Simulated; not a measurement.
# Zn2Fe4Te8, r2SCAN: a self-consistent calculation at fixed positions

Program: an electronic-structure code (development build), plane waves with its own PAW datasets. The cell is a known structure type with other elements put in, at an estimated volume. It was generated, and needn't be a real material.

## Input

Lengths are in Å, energies in eV and positions fractional. Keys for the starting density, mixing and convergence are left out.

```yaml
crystal:
  lattice:
    - [0.0, 5.679129, 5.679129]
    - [5.679129, 0.0, 5.679129]
    - [5.679129, 5.679129, 0.0]
  atoms:
    - { symbol: Zn, position: [0.125, 0.125, 0.125] }
    - { symbol: Zn, position: [0.875, 0.875, 0.875] }
    - { symbol: Fe, position: [0.5, 0.5, 0.5] }
    - { symbol: Fe, position: [0.0, 0.5, 0.5] }
    - { symbol: Fe, position: [0.5, 0.5, 0.0] }
    - { symbol: Fe, position: [0.5, 0.0, 0.5] }
    - { symbol: Te, position: [0.2605, 0.2605, 0.2605] }
    - { symbol: Te, position: [0.2815, 0.7395, 0.7395] }
    - { symbol: Te, position: [0.2605, 0.2605, 0.7185] }
    - { symbol: Te, position: [0.7395, 0.2815, 0.7395] }
    - { symbol: Te, position: [0.7185, 0.2605, 0.2605] }
    - { symbol: Te, position: [0.7395, 0.7395, 0.7395] }
    - { symbol: Te, position: [0.2605, 0.7185, 0.2605] }
    - { symbol: Te, position: [0.7395, 0.7395, 0.2815] }
kpoints:
  mp_grid: { grid: [3, 3, 3], shift: [0.0, 0.0, 0.0] }
magnetization:
  spin_polarized: false
scf:
  occupations: { method: gaussian, width: 0.0136 }
  lower_state_search: "off"
hamiltonian:
  pseudopotentials: { kind: paw }
  xc: r2scan
basis:
  ecutwfc: 500
```

## Result

- Free energy: -80551.7973 eV per cell, -5753.6998 eV per atom (its zero depends on the PAW datasets)
- Energy extrapolated to zero smearing: -80551.7966 eV per cell
- Valence electrons: 216
- k-points at the start of the run: 4
- Spin: not polarised

Electrons near each atom are the smooth valence density's integral over a sphere (radii in Å: Zn 1.40, Fe 1.40, Te 1.40). The spheres may overlap, only waves up to 11 Å⁻¹ are summed, and the values aren't ionic charges.

| Atom | Electrons |
|---|---|
| Zn 1 | 11.24 |
| Zn 2 | 11.24 |
| Fe 3 | 15.46 |
| Fe 4 | 15.46 |
| Fe 5 | 15.46 |
| Fe 6 | 15.46 |
| Te 7 | 14.11 |
| Te 8 | 14.11 |
| Te 9 | 14.11 |
| Te 10 | 14.11 |
| Te 11 | 14.11 |
| Te 12 | 14.11 |
| Te 13 | 14.11 |
| Te 14 | 14.11 |

Long-wave Fourier components of the smooth valence density, as its integral over the cell times exp(-iG·r), in electrons:

| h k l | d, Å | Re | Im |
|---|---|---|---|
| 0 0 1 | 6.558 | -25.2 | 0.00 |
| 0 1 0 | 6.558 | -25.2 | 0.00 |
| 1 0 0 | 6.558 | -25.2 | 0.00 |
| 1 1 1 | 6.558 | 25.2 | 0.00 |
| 1 2 1 | 4.016 | -20.7 | 0.00 |
| 2 1 1 | 4.016 | -20.7 | 0.00 |
| 0 1 -1 | 4.016 | 20.7 | 0.00 |
| 1 0 -1 | 4.016 | 20.7 | 0.00 |
| 1 1 2 | 4.016 | -20.7 | 0.00 |
| 1 -1 0 | 4.016 | 20.7 | 0.00 |
| 1 1 -1 | 3.425 | 34.5 | 0.00 |
| 1 2 0 | 3.425 | -34.5 | 0.00 |
| 1 2 2 | 3.425 | -34.5 | 0.00 |
| 2 1 0 | 3.425 | -34.5 | 0.00 |

This state isn't known to be the ground state.
